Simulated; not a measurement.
# Th2Br8, HSE06: a self-consistent calculation at fixed positions

Program: an electronic-structure code (development build), plane waves with its own PAW datasets. The cell is strained, with displaced atoms. It was generated, and needn't be a real material.

## Input

Lengths are in Å, energies in eV and positions fractional. Keys for the starting density, mixing and convergence are left out.

```yaml
crystal:
  lattice:
    - [-4.526847, 4.506003, 3.97034]
    - [4.466101, -4.49393, 3.888201]
    - [4.508142, 4.475225, -3.956723]
  atoms:
    - { symbol: Th, position: [0.985749, 0.99119, 0.985947] }
    - { symbol: Th, position: [0.789624, 0.275324, 0.525052] }
    - { symbol: Br, position: [0.189602, 0.929252, 0.287654] }
    - { symbol: Br, position: [0.669041, 0.903698, 0.208617] }
    - { symbol: Br, position: [0.652498, 0.955266, 0.748714] }
    - { symbol: Br, position: [0.659334, 0.450969, 0.75633] }
    - { symbol: Br, position: [0.540609, 0.30362, 0.198209] }
    - { symbol: Br, position: [0.092992, 0.809022, 0.737333] }
    - { symbol: Br, position: [0.126028, 0.335458, 0.780389] }
    - { symbol: Br, position: [0.067277, 0.319406, 0.2878] }
kpoints:
  mp_grid: { grid: [2, 2, 2], shift: [0, 0, 0] }
magnetization:
  spin_polarized: false
scf:
  occupations: { method: fermi_dirac, width: 0.0156 }
hamiltonian:
  pseudopotentials: { kind: paw }
  xc: hse06
basis:
  ecutwfc: 420
```

## Result

The hybrid ran on the mesh above. Its free energy and density were then corrected to a 3×3×3 mesh, by adding the change that a PBE run showed between the two meshes.

- Free energy: -48765.8063 eV per cell, -4876.5806 eV per atom (its zero depends on the PAW datasets)
- Valence electrons: 80
- k-points at the start of the run: 8
- Spin: not polarised

Electrons near each atom are the smooth valence density's integral over a sphere (radii in Å: Th 1.40, Br 1.40). The spheres may overlap, only waves up to 11 Å⁻¹ are summed, and the values aren't ionic charges.

| Atom | Electrons |
|---|---|
| Th 1 | 8.84 |
| Th 2 | 8.73 |
| Br 3 | 6.23 |
| Br 4 | 6.25 |
| Br 5 | 6.33 |
| Br 6 | 6.28 |
| Br 7 | 6.19 |
| Br 8 | 6.30 |
| Br 9 | 6.34 |
| Br 10 | 6.35 |

Long-wave Fourier components of the smooth valence density, as its integral over the cell times exp(-iG·r), in electrons:

| h k l | d, Å | Re | Im |
|---|---|---|---|
| 1 -1 0 | 6.361 | 0.49 | 0.80 |
| 0 0 1 | 6.335 | 1.55 | 2.59 |
| 1 0 -1 | 5.957 | 7.45 | -8.44 |
| 1 0 0 | 5.923 | 11.9 | 10.0 |
| 0 1 -1 | 5.905 | 12.4 | 12.6 |
| 0 1 0 | 5.867 | 11.8 | -12.3 |
| 1 -1 1 | 4.491 | 14.0 | -0.76 |
| 1 -1 -1 | 4.487 | 13.7 | 1.41 |
| 1 1 -1 | 3.929 | 0.83 | 3.40 |
| 2 -1 -1 | 3.601 | 1.56 | 0.62 |
| 2 -1 0 | 3.595 | -0.64 | -0.68 |
| 1 0 -2 | 3.588 | -1.38 | -1.86 |
| 0 1 -2 | 3.577 | 1.46 | -2.31 |
| 1 -2 1 | 3.567 | 1.74 | 0.05 |

This state isn't known to be the ground state.
